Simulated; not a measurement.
# LiInAlO6F, r2SCAN: a self-consistent calculation at fixed positions

Program: an electronic-structure code (development build), plane waves with its own PAW datasets. The cell is a crystal's, with a point defect. It was generated, and needn't be a real material.

## Input

Lengths are in Å, energies in eV and positions fractional. Keys for the starting density, mixing and convergence are left out.

```yaml
crystal:
  lattice:
    - [4.97588, -0.007985, -0.000716]
    - [-2.494855, 4.333433, 0.002809]
    - [-0.001005, 0.003972, 7.028545]
  atoms:
    - { symbol: Li, position: [0.961045, 0.01194, 0.011377] }
    - { symbol: In, position: [0.324025, 0.641965, 0.013002] }
    - { symbol: Al, position: [0.701624, 0.323326, 0.001636] }
    - { symbol: O, position: [0.015882, 0.645532, 0.119974] }
    - { symbol: O, position: [0.365925, 0.343119, 0.118452] }
    - { symbol: O, position: [0.624765, 0.013222, 0.136658] }
    - { symbol: O, position: [0.377822, 0.034685, 0.859657] }
    - { symbol: O, position: [0.613487, 0.603566, 0.86813] }
    - { symbol: O, position: [0.007277, 0.377142, 0.835718] }
    - { symbol: F, position: [0.021505, 0.014517, 0.512193] }
kpoints:
  mp_grid: { grid: [4, 4, 3], shift: [0.0, 0.5, 0.5] }
magnetization:
  spin_polarized: false
scf:
  occupations: { method: methfessel_paxton, width: 0.0241 }
  lower_state_search: "off"
hamiltonian:
  pseudopotentials: { kind: paw }
  xc: r2scan
basis:
  ecutwfc: 500
```

## Result

- Free energy: -10561.3715 eV per cell, -1056.1372 eV per atom (its zero depends on the PAW datasets)
- Energy extrapolated to zero smearing: -10561.3716 eV per cell
- Valence electrons: 62
- k-points at the start of the run: 24
- Spin: not polarised

Electrons near each atom are the smooth valence density's integral over a sphere (radii in Å: Li 1.40, In 1.40, Al 1.40, O 0.95, F 0.96). The spheres may overlap, only waves up to 11 Å⁻¹ are summed, and the values aren't ionic charges.

| Atom | Electrons |
|---|---|
| Li 1 | 3.66 |
| In 2 | 13.71 |
| Al 3 | 5.12 |
| O 4 | 5.83 |
| O 5 | 5.70 |
| O 6 | 5.75 |
| O 7 | 5.47 |
| O 8 | 5.61 |
| O 9 | 5.61 |
| F 10 | 6.37 |

Long-wave Fourier components of the smooth valence density, as its integral over the cell times exp(-iG·r), in electrons:

| h k l | d, Å | Re | Im |
|---|---|---|---|
| 0 0 1 | 7.029 | 31.6 | 0.80 |
| 0 1 0 | 4.329 | -1.73 | 3.31 |
| 1 -1 0 | 4.320 | -0.19 | 6.16 |
| 1 0 0 | 4.308 | -0.66 | -8.74 |
| 0 1 1 | 3.688 | -10.2 | 4.00 |
| 0 1 -1 | 3.684 | -13.7 | 6.75 |
| 1 -1 -1 | 3.682 | -10.1 | 4.93 |
| 1 -1 1 | 3.679 | -9.22 | 7.26 |
| 1 0 1 | 3.674 | -11.4 | -5.44 |
| 1 0 -1 | 3.673 | -11.0 | -7.29 |
| 0 0 2 | 3.514 | 13.4 | -3.27 |
| 0 1 2 | 2.730 | 3.61 | 3.95 |
| 1 -1 -2 | 2.727 | 4.63 | 4.05 |
| 0 1 -2 | 2.727 | 1.11 | 7.13 |

This state isn't known to be the ground state.
